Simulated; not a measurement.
# Rb4Te4Au4, a composed functional: a self-consistent calculation at fixed positions

Program: an electronic-structure code (development build), plane waves with its own PAW datasets. The cell is strained, with displaced atoms. It was generated, and needn't be a real material.

## Input

Lengths are in Å, energies in eV and positions fractional. Keys for the starting density, mixing and convergence are left out.

```yaml
crystal:
  lattice:
    - [7.163267, 3.925032, -0.005615]
    - [-2.375572, 3.903929, -0.008019]
    - [0.002664, -0.018986, 10.784894]
  atoms:
    - { symbol: Rb, position: [0.014292, 0.950931, 0.996405] }
    - { symbol: Rb, position: [0.503065, 0.544378, 0.016956] }
    - { symbol: Rb, position: [0.002081, 0.006357, 0.494716] }
    - { symbol: Rb, position: [0.485755, 0.487193, 0.488478] }
    - { symbol: Te, position: [0.10886, 0.526844, 0.75161] }
    - { symbol: Te, position: [0.675524, 0.899114, 0.749469] }
    - { symbol: Te, position: [0.327709, 0.944616, 0.228976] }
    - { symbol: Te, position: [0.838271, 0.457298, 0.258677] }
    - { symbol: Au, position: [0.149633, 0.455535, 0.277539] }
    - { symbol: Au, position: [0.670317, 0.977493, 0.259278] }
    - { symbol: Au, position: [0.325851, 0.010016, 0.759854] }
    - { symbol: Au, position: [0.829272, 0.54786, 0.746439] }
kpoints:
  mp_grid: { grid: [3, 4, 2], shift: [0.5, 0.5, 0.0] }
magnetization:
  spin_polarized: false
scf:
  occupations: { method: fermi_dirac, width: 0.0357 }
  lower_state_search: "off"
hamiltonian:
  pseudopotentials: { kind: paw }
  xc: { exchange: slater, correlation: none }
basis:
  ecutwfc: 420
```

## Result

- Free energy: -89642.2031 eV per cell, -7470.1836 eV per atom (its zero depends on the PAW datasets)
- Energy extrapolated to zero smearing: -89642.2031 eV per cell
- Valence electrons: 176
- k-points at the start of the run: 12
- Spin: not polarised

Electrons near each atom are the smooth valence density's integral over a sphere (radii in Å: Rb 1.40, Te 1.40, Au 1.40). The spheres may overlap, only waves up to 11 Å⁻¹ are summed, and the values aren't ionic charges.

| Atom | Electrons |
|---|---|
| Rb 1 | 7.44 |
| Rb 2 | 7.43 |
| Rb 3 | 7.44 |
| Rb 4 | 7.42 |
| Te 5 | 14.35 |
| Te 6 | 14.71 |
| Te 7 | 14.12 |
| Te 8 | 14.23 |
| Au 9 | 17.88 |
| Au 10 | 17.86 |
| Au 11 | 17.69 |
| Au 12 | 18.56 |

Long-wave Fourier components of the smooth valence density, as the integral over the cell of the density times exp(-iG·r), in electrons:

| h k l | d, Å | Re | Im |
|---|---|---|---|
| 0 0 1 | 10.785 | -2.23 | -1.10 |
| 1 0 0 | 8.160 | 7.85 | 3.00 |
| 1 0 -1 | 6.512 | -0.61 | -5.46 |
| 1 0 1 | 6.503 | -5.61 | 1.51 |
| 0 0 2 | 5.392 | -89.5 | 7.14 |
| 0 1 0 | 4.565 | -1.39 | 14.6 |
| 1 0 -2 | 4.502 | -7.33 | -10.2 |
| 1 0 2 | 4.496 | -4.82 | -1.16 |
| 0 1 -1 | 4.209 | 18.1 | 5.98 |
| 0 1 1 | 4.199 | -8.66 | 4.33 |
| 2 0 0 | 4.080 | -22.3 | -3.15 |
| 1 -1 0 | 4.063 | -22.2 | 0.69 |
| 1 1 0 | 3.909 | -38.0 | -10.2 |
| 2 0 -1 | 3.818 | 8.65 | 0.21 |

This state isn't known to be the ground state.
